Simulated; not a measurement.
# TiOW4C4, PBE +U: a self-consistent calculation at fixed positions

Program: an electronic-structure code (development build), plane waves with its own PAW datasets. The cell is a stack of two films. It was generated, and needn't be a real material.

## Input

Lengths are in Å, energies in eV and positions fractional. Keys for the starting density, mixing and convergence are left out.

```yaml
crystal:
  lattice:
    - [2.956243, -0.033584, -0.050697]
    - [1.507205, -2.589909, -0.000782]
    - [-0.251001, -0.140444, 14.641958]
  atoms:
    - { symbol: Ti, position: [0.222699, 0.219481, 0.127959] }
    - { symbol: O, position: [0.543241, 0.579955, 0.047211] }
    - { symbol: W, position: [0.764559, 0.018569, 0.353161] }
    - { symbol: W, position: [0.742016, 0.036471, 0.536156] }
    - { symbol: W, position: [0.779739, 0.056738, 0.729756] }
    - { symbol: W, position: [0.710128, 0.112504, 0.920686] }
    - { symbol: C, position: [0.419015, 0.761234, 0.249212] }
    - { symbol: C, position: [0.412918, 0.723364, 0.438873] }
    - { symbol: C, position: [0.434897, 0.755572, 0.631572] }
    - { symbol: C, position: [0.430428, 0.814017, 0.828249] }
kpoints:
  mp_grid: { grid: [7, 7, 2], shift: [0.0, 0.0, 0.5] }
magnetization:
  spin_polarized: true
scf:
  occupations: { method: fermi_dirac, width: 0.0448 }
hamiltonian:
  pseudopotentials: { kind: paw }
  xc: pbe
  hubbard:
    projectors: all-electron-ortho-atomic
    sites:
      - { species: Ti, l: d, u_eff: 4.86 }
      - { species: W, l: d, u_eff: 3.35 }
total_charge: 1
basis:
  ecutwfc: 420
```

## Result

- Free energy: -45606.6772 eV per cell, -4560.6677 eV per atom (its zero depends on the PAW datasets)
- Energy extrapolated to zero smearing: -45606.6652 eV per cell
- Valence electrons: 89
- k-points at the start of the run: 49
- Spin: collinear
- Total spin moment of the cell: about 1.5 μB

Electrons near each atom are the smooth valence density's integral over a sphere (radii in Å: Ti 1.40, O 0.95, W 1.40, C 1.06). The spheres may overlap, only waves up to 11 Å⁻¹ are summed, and the values aren't ionic charges. The spin moments are the program's own, from other spheres that don't overlap.

| Atom | Electrons | Spin moment, μB |
|---|---|---|
| Ti 1 | 11.09 | 0.80 |
| O 2 | 5.73 | 0.01 |
| W 3 | 12.83 | -0.08 |
| W 4 | 12.81 | -0.01 |
| W 5 | 12.72 | 0.01 |
| W 6 | 12.54 | 0.32 |
| C 7 | 3.68 | -0.19 |
| C 8 | 4.16 | -0.01 |
| C 9 | 4.00 | 0.00 |
| C 10 | 4.06 | -0.04 |

Long-wave Fourier components of the smooth valence density, as its integral over the cell times exp(-iG·r), in electrons:

| h k l | d, Å | Re | Im |
|---|---|---|---|
| 0 0 1 | 14.633 | -1.89 | 2.99 |
| 0 0 2 | 7.317 | 3.38 | 1.71 |
| 0 0 3 | 4.878 | 0.50 | -4.91 |
| 0 0 4 | 3.658 | -5.51 | -2.31 |
| 0 0 5 | 2.927 | -12.8 | 16.3 |
| 1 1 0 | 2.588 | 7.75 | 10.2 |
| 0 1 0 | 2.572 | 20.3 | -4.70 |
| 1 1 -1 | 2.557 | 3.09 | -13.9 |
| 0 1 1 | 2.542 | -8.35 | -0.99 |
| 1 1 1 | 2.539 | -8.78 | -1.58 |
| 1 0 0 | 2.537 | -9.59 | 14.4 |
| 0 1 -1 | 2.525 | -7.26 | -11.0 |
| 1 0 -1 | 2.516 | 6.74 | -6.94 |
| 1 0 1 | 2.483 | -11.4 | -7.28 |

This state isn't known to be the ground state.
